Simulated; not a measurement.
# SeK2Cl6, r2SCAN: a self-consistent calculation at fixed positions

Program: an electronic-structure code (development build), plane waves with its own PAW datasets. The cell is a known structure type with other elements put in, then strained and with its atoms displaced. It was generated, and needn't be a real material.

## Input

Lengths are in Å, energies in eV and positions fractional. Keys for the starting density, mixing and convergence are left out.

```yaml
crystal:
  lattice:
    - [-0.097965, 7.092354, -0.267713]
    - [7.099303, -0.097965, -0.077282]
    - [3.555317, 3.686498, -5.152369]
  atoms:
    - { symbol: Se, position: [0.997678, 0.990006, 0.005192] }
    - { symbol: K, position: [0.245471, 0.748972, 0.493784] }
    - { symbol: K, position: [0.755757, 0.253119, 0.489119] }
    - { symbol: Cl, position: [0.250206, 0.247139, 0.500496] }
    - { symbol: Cl, position: [0.752791, 0.757998, 0.50422] }
    - { symbol: Cl, position: [0.249571, 0.252946, 0.007797] }
    - { symbol: Cl, position: [0.238638, 0.756168, 0.997388] }
    - { symbol: Cl, position: [0.734482, 0.744848, 0.011223] }
    - { symbol: Cl, position: [0.744141, 0.245644, 0.002534] }
kpoints:
  mp_grid: { grid: [3, 3, 4], shift: [0.5, 0.0, 0.5] }
magnetization:
  spin_polarized: false
scf:
  occupations: { method: cold, width: 0.219 }
  lower_state_search: "off"
hamiltonian:
  pseudopotentials: { kind: paw }
  xc: r2scan
basis:
  ecutwfc: 500
```

## Result

- Free energy: -15075.4024 eV per cell, -1675.0447 eV per atom (its zero depends on the PAW datasets)
- Energy extrapolated to zero smearing: -15075.4024 eV per cell
- Valence electrons: 76
- k-points at the start of the run: 18
- Spin: not polarised

Electrons near each atom are the smooth valence density's integral over a sphere (radii in Å: Se 1.40, K 1.40, Cl 1.28). The spheres may overlap, only waves up to 11 Å⁻¹ are summed, and the values aren't ionic charges.

| Atom | Electrons |
|---|---|
| Se 1 | 14.58 |
| K 2 | 7.78 |
| K 3 | 7.78 |
| Cl 4 | 6.14 |
| Cl 5 | 6.14 |
| Cl 6 | 6.13 |
| Cl 7 | 6.16 |
| Cl 8 | 6.14 |
| Cl 9 | 6.14 |

Long-wave Fourier components of the smooth valence density, as its integral over the cell times exp(-iG·r), in electrons:

| h k l | d, Å | Re | Im |
|---|---|---|---|
| 1 0 1 | 5.982 | 13.5 | -0.19 |
| 0 1 1 | 5.840 | 13.4 | 0.35 |
| 0 1 0 | 5.712 | 14.1 | 0.76 |
| 1 0 0 | 5.566 | 14.0 | 0.21 |
| 1 -1 0 | 5.084 | 10.5 | -0.79 |
| 0 0 1 | 4.968 | 10.4 | -1.67 |
| 1 1 1 | 4.939 | 10.4 | 0.12 |
| 1 1 2 | 3.631 | 14.5 | 2.74 |
| 1 -1 1 | 3.623 | 14.5 | -0.88 |
| 0 2 1 | 3.548 | 14.3 | 1.65 |
| 2 0 1 | 3.537 | 14.4 | -1.07 |
| 1 -1 -1 | 3.488 | 14.3 | -0.59 |
| 1 1 0 | 3.387 | 14.2 | 0.90 |
| 2 -1 1 | 3.102 | 10.2 | -0.80 |

This state isn't known to be the ground state.
